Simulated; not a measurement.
# SmPt3, HSE06: a self-consistent calculation at fixed positions

Program: an electronic-structure code (development build), plane waves with its own PAW datasets. The cell matches entry 2310230 of the Crystallography Open Database, at 0.970 times its volume per atom.

## Input

Lengths are in Å, energies in eV and positions fractional. Keys for the starting density, mixing and convergence are left out.

```yaml
crystal:
  lattice:
    - [4.02280686, 0.0, 0.0]
    - [0.0, 4.02280686, 0.0]
    - [0.0, 0.0, 4.02280686]
  atoms:
    - { symbol: Sm, position: [0.0, 0.0, 0.0], spin: 5.0 }
    - { symbol: Pt, position: [0.0, 0.5, 0.5] }
    - { symbol: Pt, position: [0.5, 0.0, 0.5] }
    - { symbol: Pt, position: [0.5, 0.5, 0.0] }
kpoints:
  mp_grid: { grid: [5, 5, 5], shift: [0, 0, 0] }
magnetization:
  spin_polarized: true
scf:
  occupations: { method: fermi_dirac }
hamiltonian:
  pseudopotentials: { kind: paw }
  xc: hse06
basis:
  ecutwfc: 420
```

## Result

- Free energy: -45825.4306 eV per cell, -11456.3576 eV per atom (its zero depends on the PAW datasets)
- Energy extrapolated to zero smearing: -45825.4078 eV per cell
- Valence electrons: 70
- k-points at the start of the run: 10
- Spin: collinear
- Total spin moment of the cell: about 5.0 μB

Electrons near each atom are the smooth valence density's integral over a sphere (radii in Å: Sm 1.40, Pt 1.40). The spheres may overlap, only waves up to 11 Å⁻¹ are summed, and the values aren't ionic charges. The spin moments are the program's own, from other spheres that don't overlap.

| Atom | Electrons | Spin moment, μB |
|---|---|---|
| Sm 1 | 14.00 | 5.02 |
| Pt 2 | 17.19 | -0.04 |
| Pt 3 | 17.19 | -0.04 |
| Pt 4 | 17.19 | -0.04 |

Long-wave Fourier components of the smooth valence density, as its integral over the cell times exp(-iG·r), in electrons:

| h k l | d, Å | Re | Im |
|---|---|---|---|
| 0 0 1 | 4.023 | -2.52 | 0.00 |
| 0 1 0 | 4.023 | -2.51 | 0.00 |
| 1 0 0 | 4.023 | -2.51 | 0.00 |
| 0 1 1 | 2.845 | -2.21 | 0.00 |
| 0 1 -1 | 2.845 | -2.21 | 0.00 |
| 1 0 1 | 2.845 | -2.21 | 0.00 |
| 1 0 -1 | 2.845 | -2.21 | 0.00 |
| 1 1 0 | 2.845 | -2.21 | 0.00 |
| 1 -1 0 | 2.845 | -2.22 | 0.00 |
| 1 1 1 | 2.323 | 30.5 | 0.00 |
| 1 1 -1 | 2.323 | 30.5 | 0.00 |
| 1 -1 1 | 2.323 | 30.5 | 0.00 |
| 1 -1 -1 | 2.323 | 30.5 | 0.00 |
| 0 0 2 | 2.011 | 24.4 | 0.00 |

This state isn't known to be the ground state. A hybrid can settle in a wrong state on a partly filled d or f shell, so these values are doubtful.
